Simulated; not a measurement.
# LuC, PBE: a self-consistent calculation at fixed positions

Program: an electronic-structure code (development build), plane waves with its own PAW datasets. The cell is a known structure type with other elements put in, then strained and with its atoms displaced. It was generated, and needn't be a real material.

## Input

Lengths are in Å, energies in eV and positions fractional. Keys for the starting density, mixing and convergence are left out.

```yaml
crystal:
  lattice:
    - [0.011636, 2.363738, 2.309165]
    - [2.321429, 0.026974, 2.293827]
    - [2.367411, 2.394382, -0.019008]
  atoms:
    - { symbol: Lu, position: [0.039699, 0.979449, 0.995912] }
    - { symbol: C, position: [0.542149, 0.483021, 0.480285] }
kpoints:
  mp_grid: { grid: [7, 7, 7], shift: [0.5, 0.0, 0.5] }
magnetization:
  spin_polarized: false
scf:
  occupations: { method: fermi_dirac }
  lower_state_search: "off"
hamiltonian:
  pseudopotentials: { kind: paw }
  xc: pbe
basis:
  ecutwfc: 420
```

## Result

- Free energy: -14983.3211 eV per cell, -7491.6605 eV per atom (its zero depends on the PAW datasets)
- Energy extrapolated to zero smearing: -14983.2980 eV per cell
- Valence electrons: 29
- k-points at the start of the run: 172
- Spin: not polarised

Electrons near each atom are the smooth valence density's integral over a sphere (radii in Å: Lu 1.40, C 1.06). The spheres may overlap, only waves up to 11 Å⁻¹ are summed, and the values aren't ionic charges.

| Atom | Electrons |
|---|---|
| Lu 1 | 23.40 |
| C 2 | 3.81 |

Long-wave Fourier components of the smooth valence density, as its integral over the cell times exp(-iG·r), in electrons:

| h k l | d, Å | Re | Im |
|---|---|---|---|
| 0 0 1 | 2.736 | 14.1 | 0.14 |
| 1 1 1 | 2.706 | 13.9 | -1.46 |
| 1 0 0 | 2.690 | 13.5 | -3.41 |
| 0 1 0 | 2.666 | 13.8 | 1.84 |
| 1 0 1 | 2.365 | 16.0 | -3.48 |
| 0 1 1 | 2.338 | 16.0 | 2.63 |
| 1 1 0 | 2.311 | 15.9 | -1.99 |
| 1 1 2 | 1.683 | 10.8 | -0.63 |
| 1 0 -1 | 1.656 | 10.1 | -2.94 |
| 0 1 -1 | 1.654 | 10.5 | 1.01 |
| 2 1 1 | 1.652 | 9.93 | -3.53 |
| 1 -1 0 | 1.643 | 9.72 | -3.86 |
| 1 2 1 | 1.631 | 10.3 | 0.38 |
| 1 0 2 | 1.434 | 7.40 | -1.55 |

This state isn't known to be the ground state.
